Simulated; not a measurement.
# N8F11, PBE: a self-consistent calculation at fixed positions

Program: an electronic-structure code (development build), plane waves with its own PAW datasets. The cell is a crystal's, with a point defect. It was generated, and needn't be a real material.

## Input

Lengths are in Å, energies in eV and positions fractional. Keys for the starting density, mixing and convergence are left out.

```yaml
crystal:
  lattice:
    - [4.536576, -0.012966, -4.547809]
    - [-0.032515, 4.503387, -0.019549]
    - [4.543201, -0.052064, 4.554435]
  atoms:
    - { symbol: "N", position: [0.007322, 0.758785, 0.754581] }
    - { symbol: "N", position: [0.511525, 0.77166, 0.250792] }
    - { symbol: "N", position: [0.256237, 0.254172, 0.492806] }
    - { symbol: "N", position: [0.767743, 0.222179, 0.001277] }
    - { symbol: "N", position: [0.248375, 0.243388, 0.99278] }
    - { symbol: "N", position: [0.738568, 0.219738, 0.51336] }
    - { symbol: "N", position: [0.974436, 0.732553, 0.251641] }
    - { symbol: "N", position: [0.499297, 0.756519, 0.751057] }
    - { symbol: F, position: [0.255588, 0.493169, 0.774368] }
    - { symbol: F, position: [0.750282, 0.48974, 0.250571] }
    - { symbol: F, position: [0.99516, 0.487749, 0.015433] }
    - { symbol: F, position: [0.489079, 0.501929, 0.507225] }
    - { symbol: F, position: [0.998969, 0.986157, 0.495938] }
    - { symbol: F, position: [0.492188, 0.010131, 0.994275] }
    - { symbol: F, position: [0.264298, 0.013409, 0.776745] }
    - { symbol: F, position: [0.75346, 0.02328, 0.232216] }
    - { symbol: F, position: [0.236668, 0.015003, 0.259651] }
    - { symbol: F, position: [0.754196, 0.013251, 0.738624] }
    - { symbol: F, position: [0.743722, 0.485081, 0.735946] }
kpoints:
  mp_grid: { grid: [3, 4, 3], shift: [0.0, 0.5, 0.0] }
magnetization:
  spin_polarized: false
scf:
  occupations: { method: fermi_dirac, width: 0.0125 }
  lower_state_search: "off"
hamiltonian:
  pseudopotentials: { kind: paw }
  xc: pbe
basis:
  ecutwfc: 420
```

## Result

- Free energy: -11893.7349 eV per cell, -625.9860 eV per atom (its zero depends on the PAW datasets)
- Energy extrapolated to zero smearing: -11893.7323 eV per cell
- Valence electrons: 117
- k-points at the start of the run: 18
- Spin: not polarised

Electrons near each atom are the smooth valence density's integral over a sphere (radii in Å: N 1.02, F 0.96). The spheres may overlap, only waves up to 11 Å⁻¹ are summed, and the values aren't ionic charges.

| Atom | Electrons |
|---|---|
| N 1 | 4.06 |
| N 2 | 4.06 |
| N 3 | 4.10 |
| N 4 | 4.16 |
| N 5 | 4.18 |
| N 6 | 4.16 |
| N 7 | 4.13 |
| N 8 | 4.11 |
| F 9 | 6.54 |
| F 10 | 6.54 |
| F 11 | 6.54 |
| F 12 | 6.52 |
| F 13 | 6.53 |
| F 14 | 6.55 |
| F 15 | 6.56 |
| F 16 | 6.56 |
| F 17 | 6.52 |
| F 18 | 6.57 |
| F 19 | 6.54 |

Long-wave Fourier components of the smooth valence density, as its integral over the cell times exp(-iG·r), in electrons:

| h k l | d, Å | Re | Im |
|---|---|---|---|
| 0 0 1 | 6.432 | 1.38 | 6.45 |
| 1 0 0 | 6.424 | -0.18 | 6.80 |
| 1 0 -1 | 4.551 | -6.03 | 1.11 |
| 1 0 1 | 4.540 | 7.60 | -4.30 |
| 0 1 0 | 4.503 | 7.92 | -3.90 |
| 0 1 -1 | 3.717 | 0.53 | 3.68 |
| 1 -1 0 | 3.694 | -0.33 | -4.93 |
| 1 1 0 | 3.680 | 0.06 | -4.38 |
| 0 1 1 | 3.661 | 0.88 | -6.45 |
| 1 -1 1 | 3.220 | -26.9 | 1.00 |
| 0 0 2 | 3.216 | -15.5 | 0.67 |
| 1 1 -1 | 3.215 | -15.7 | -2.82 |
| 2 0 0 | 3.212 | -16.0 | 2.91 |
| 1 -1 -1 | 3.187 | -16.0 | 1.02 |

This state isn't known to be the ground state.
